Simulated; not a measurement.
# Tl4S6Zr2, r2SCAN: a self-consistent calculation at fixed positions

Program: an electronic-structure code (development build), plane waves with its own PAW datasets. The cell is a crystal's, with a point defect. It was generated, and needn't be a real material. It carries a charge of +2 e.

## Input

Lengths are in Å, energies in eV and positions fractional. Keys for the starting density, mixing and convergence are left out.

```yaml
crystal:
  lattice:
    - [7.735989, 0.020832, -0.061249]
    - [0.009908, 3.941886, 0.145063]
    - [-1.385415, 0.389016, 10.412099]
  atoms:
    - { symbol: Tl, position: [0.064085, 0.224219, 0.65406] }
    - { symbol: Tl, position: [0.934966, 0.730826, 0.320652] }
    - { symbol: Tl, position: [0.747183, 0.265671, 0.006426] }
    - { symbol: S, position: [0.240294, 0.74179, 0.997884] }
    - { symbol: Zr, position: [0.40571, 0.24374, 0.328596] }
    - { symbol: Zr, position: [0.583017, 0.761258, 0.660283] }
    - { symbol: S, position: [0.137476, 0.292146, 0.19923] }
    - { symbol: S, position: [0.881606, 0.741872, 0.81891] }
    - { symbol: S, position: [0.460655, 0.21999, 0.782366] }
    - { symbol: S, position: [0.547743, 0.750257, 0.201153] }
    - { symbol: Tl, position: [0.700997, 0.255932, 0.51596] }
    - { symbol: S, position: [0.31201, 0.764012, 0.478174] }
kpoints:
  mp_grid: { grid: [3, 5, 2], shift: [0.0, 0.0, 0.0] }
magnetization:
  spin_polarized: false
scf:
  occupations: { method: fermi_dirac }
  lower_state_search: "off"
hamiltonian:
  pseudopotentials: { kind: paw }
  xc: r2scan
total_charge: 2
basis:
  ecutwfc: 500
```

## Result

- Free energy: -59678.5116 eV per cell, -4973.2093 eV per atom (its zero depends on the PAW datasets)
- Energy extrapolated to zero smearing: -59678.3903 eV per cell
- Valence electrons: 110
- k-points at the start of the run: 16
- Spin: not polarised

Electrons near each atom are the smooth valence density's integral over a sphere (radii in Å: Tl 1.40, S 1.32, Zr 1.40). The spheres may overlap, only waves up to 11 Å⁻¹ are summed, and the values aren't ionic charges.

| Atom | Electrons |
|---|---|
| Tl 1 | 11.10 |
| Tl 2 | 11.12 |
| Tl 3 | 11.09 |
| S 4 | 4.66 |
| Zr 5 | 9.92 |
| Zr 6 | 9.91 |
| S 7 | 5.21 |
| S 8 | 5.10 |
| S 9 | 5.18 |
| S 10 | 5.12 |
| Tl 11 | 11.42 |
| S 12 | 5.31 |

Long-wave Fourier components of the smooth valence density, as the integral over the cell of the density times exp(-iG·r), in electrons:

| h k l | d, Å | Re | Im |
|---|---|---|---|
| 0 0 1 | 10.379 | -16.2 | -1.34 |
| 1 0 0 | 7.660 | -4.73 | 11.6 |
| 1 0 -1 | 6.623 | 10.8 | 2.01 |
| 1 0 1 | 5.787 | -2.88 | 0.41 |
| 0 0 2 | 5.190 | -4.38 | -3.76 |
| 1 0 -2 | 4.607 | -5.27 | 9.93 |
| 1 0 2 | 4.041 | -1.21 | 11.1 |
| 0 1 0 | 3.934 | -0.26 | -9.82 |
| 2 0 0 | 3.830 | 2.47 | -2.83 |
| 0 1 1 | 3.773 | 1.31 | 4.68 |
| 2 0 -1 | 3.769 | -22.6 | 1.38 |
| 0 1 -1 | 3.591 | -5.14 | -2.26 |
| 1 1 0 | 3.521 | 0.18 | 0.05 |
| 1 -1 0 | 3.478 | -3.40 | -3.11 |

This state isn't known to be the ground state.
